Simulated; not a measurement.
# GeSe4, r2SCAN: a self-consistent calculation at fixed positions

Program: an electronic-structure code (development build), plane waves with its own PAW datasets. The cell is a known structure type with other elements put in, then strained and with its atoms displaced. It was generated, and needn't be a real material.

## Input

Lengths are in Å, energies in eV and positions fractional. Keys for the starting density, mixing and convergence are left out.

```yaml
crystal:
  lattice:
    - [5.100633, 0.021653, 0.053807]
    - [0.021653, 5.232401, 0.213592]
    - [0.053807, 0.213592, 5.211322]
  atoms:
    - { symbol: Ge, position: [0.000258, 0.984946, 0.01408] }
    - { symbol: Se, position: [0.245734, 0.242878, 0.234457] }
    - { symbol: Se, position: [0.750868, 0.723091, 0.224109] }
    - { symbol: Se, position: [0.261872, 0.74925, 0.76095] }
    - { symbol: Se, position: [0.74631, 0.245351, 0.762825] }
kpoints:
  mp_grid: { grid: [4, 4, 4], shift: [0.5, 0.5, 0.5] }
magnetization:
  spin_polarized: false
scf:
  occupations: { method: fermi_dirac, width: 0.0155 }
  lower_state_search: "off"
hamiltonian:
  pseudopotentials: { kind: paw }
  xc: r2scan
basis:
  ecutwfc: 500
```

## Result

- Free energy: -26212.6239 eV per cell, -5242.5248 eV per atom (its zero depends on the PAW datasets)
- Energy extrapolated to zero smearing: -26212.6216 eV per cell
- Valence electrons: 78
- k-points at the start of the run: 32
- Spin: not polarised

Electrons near each atom are the smooth valence density's integral over a sphere (radii in Å: Ge 1.40, Se 1.40). The spheres may overlap, only waves up to 11 Å⁻¹ are summed, and the values aren't ionic charges.

| Atom | Electrons |
|---|---|
| Ge 1 | 13.75 |
| Se 2 | 14.82 |
| Se 3 | 15.02 |
| Se 4 | 14.79 |
| Se 5 | 14.86 |

Long-wave Fourier components of the smooth valence density, as its integral over the cell times exp(-iG·r), in electrons:

| h k l | d, Å | Re | Im |
|---|---|---|---|
| 0 1 0 | 5.219 | 10.6 | 0.97 |
| 0 0 1 | 5.197 | 17.6 | -0.89 |
| 1 0 0 | 5.100 | 11.0 | 0.08 |
| 0 1 1 | 3.843 | 10.2 | 2.50 |
| 1 0 1 | 3.678 | 10.3 | -1.60 |
| 1 1 0 | 3.661 | 10.5 | -2.06 |
| 1 -1 0 | 3.635 | 10.3 | -2.29 |
| 1 0 -1 | 3.604 | 10.5 | 3.40 |
| 0 1 -1 | 3.541 | 10.2 | 0.76 |
| 1 1 1 | 3.099 | 6.26 | 43.4 |
| 1 -1 -1 | 3.039 | 13.9 | 42.8 |
| 1 -1 1 | 2.921 | 7.59 | -44.1 |
| 1 1 -1 | 2.897 | 10.4 | -40.6 |
| 0 2 0 | 2.610 | -30.0 | -3.13 |

This state isn't known to be the ground state.
